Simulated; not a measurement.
# Lu3Sc, r2SCAN: a self-consistent calculation at fixed positions

Program: an electronic-structure code (development build), plane waves with its own PAW datasets. The cell is a known structure type with other elements put in, at an estimated volume. It was generated, and needn't be a real material.

## Input

Lengths are in Å, energies in eV and positions fractional. Keys for the starting density, mixing and convergence are left out.

```yaml
crystal:
  lattice:
    - [4.481835, 0.0, 0.0]
    - [0.0, 4.481835, 0.0]
    - [0.0, 0.0, 4.481835]
  atoms:
    - { symbol: Lu, position: [0.0, 0.5, 0.5] }
    - { symbol: Lu, position: [0.5, 0.0, 0.5] }
    - { symbol: Lu, position: [0.5, 0.5, 0.0] }
    - { symbol: Sc, position: [0.0, 0.0, 0.0] }
kpoints:
  mp_grid: { grid: [4, 4, 4], shift: [0.5, 0.5, 0.5] }
magnetization:
  spin_polarized: false
scf:
  occupations: { method: fermi_dirac, width: 0.0389 }
  lower_state_search: "off"
hamiltonian:
  pseudopotentials: { kind: paw }
  xc: r2scan
basis:
  ecutwfc: 500
```

## Result

- Free energy: -46370.6284 eV per cell, -11592.6571 eV per atom (its zero depends on the PAW datasets)
- Energy extrapolated to zero smearing: -46370.6170 eV per cell
- Valence electrons: 86
- k-points at the start of the run: 4
- Spin: not polarised

Electrons near each atom are the smooth valence density's integral over a sphere (radii in Å: Lu 1.40, Sc 1.40). The spheres may overlap, only waves up to 11 Å⁻¹ are summed, and the values aren't ionic charges.

| Atom | Electrons |
|---|---|
| Lu 1 | 23.15 |
| Lu 2 | 23.15 |
| Lu 3 | 23.15 |
| Sc 4 | 9.71 |

Long-wave Fourier components of the smooth valence density, as its integral over the cell times exp(-iG·r), in electrons:

| h k l | d, Å | Re | Im |
|---|---|---|---|
| 0 0 1 | 4.482 | -12.4 | 0.00 |
| 0 1 0 | 4.482 | -12.4 | 0.00 |
| 1 0 0 | 4.482 | -12.4 | 0.00 |
| 0 1 1 | 3.169 | -11.1 | 0.00 |
| 0 1 -1 | 3.169 | -11.1 | 0.00 |
| 1 0 1 | 3.169 | -11.1 | 0.00 |
| 1 0 -1 | 3.169 | -11.1 | 0.00 |
| 1 1 0 | 3.169 | -11.1 | 0.00 |
| 1 -1 0 | 3.169 | -11.1 | 0.00 |
| 1 1 1 | 2.588 | 52.3 | 0.00 |
| 1 1 -1 | 2.588 | 52.3 | 0.00 |
| 1 -1 1 | 2.588 | 52.3 | 0.00 |
| 1 -1 -1 | 2.588 | 52.3 | 0.00 |
| 0 0 2 | 2.241 | 46.7 | 0.00 |

This state isn't known to be the ground state.
